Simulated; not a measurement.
# Ag4Lu2, r2SCAN: a self-consistent calculation at fixed positions

Program: an electronic-structure code (development build), plane waves with its own PAW datasets. The cell is a known structure type with other elements put in, at an estimated volume. It was generated, and needn't be a real material.

## Input

Lengths are in Å, energies in eV and positions fractional. Keys for the starting density, mixing and convergence are left out.

```yaml
crystal:
  lattice:
    - [-2.316758, 3.573095, 4.056187]
    - [4.633516, 0.0, 0.0]
    - [2.316758, 3.573095, -4.056187]
  atoms:
    - { symbol: Ag, position: [0.23, 0.17, 0.89] }
    - { symbol: Ag, position: [0.61, 0.17, 0.27] }
    - { symbol: Ag, position: [0.77, 0.83, 0.11] }
    - { symbol: Ag, position: [0.39, 0.83, 0.73] }
    - { symbol: Lu, position: [0.89, 0.64, 0.61] }
    - { symbol: Lu, position: [0.11, 0.36, 0.39] }
kpoints:
  mp_grid: { grid: [4, 5, 4], shift: [0.5, 0.0, 0.5] }
magnetization:
  spin_polarized: false
scf:
  occupations: { method: fermi_dirac, width: 0.0523 }
  lower_state_search: "off"
hamiltonian:
  pseudopotentials: { kind: paw }
  xc: r2scan
basis:
  ecutwfc: 500
```

## Result

- Free energy: -59901.7132 eV per cell, -9983.6189 eV per atom (its zero depends on the PAW datasets)
- Energy extrapolated to zero smearing: -59901.6993 eV per cell
- Valence electrons: 126
- k-points at the start of the run: 26
- Spin: not polarised

Electrons near each atom are the smooth valence density's integral over a sphere (radii in Å: Ag 1.40, Lu 1.40). The spheres may overlap, only waves up to 11 Å⁻¹ are summed, and the values aren't ionic charges.

| Atom | Electrons |
|---|---|
| Ag 1 | 18.22 |
| Ag 2 | 18.22 |
| Ag 3 | 18.22 |
| Ag 4 | 18.22 |
| Lu 5 | 22.92 |
| Lu 6 | 22.92 |

Long-wave Fourier components of the smooth valence density, as the integral over the cell of the density times exp(-iG·r), in electrons:

| h k l | d, Å | Re | Im |
|---|---|---|---|
| 0 0 1 | 5.362 | -12.1 | 0.00 |
| 1 0 0 | 5.362 | 12.1 | 0.00 |
| 1 0 -1 | 4.056 | -39.9 | 0.00 |
| 0 1 0 | 4.024 | 3.83 | 0.00 |
| 1 -1 -1 | 4.024 | 3.83 | 0.00 |
| 1 0 1 | 3.573 | 3.79 | 0.00 |
| 0 1 -1 | 2.807 | 47.0 | 0.00 |
| 1 1 0 | 2.807 | -47.0 | 0.00 |
| 1 -1 -2 | 2.807 | 47.0 | 0.00 |
| 2 -1 -1 | 2.807 | -47.0 | 0.00 |
| 0 0 2 | 2.681 | -12.1 | 0.00 |
| 2 0 0 | 2.681 | -12.1 | 0.00 |
| 0 1 2 | 2.672 | 36.5 | 0.00 |
| 1 1 1 | 2.672 | 36.5 | 0.00 |

This state isn't known to be the ground state.
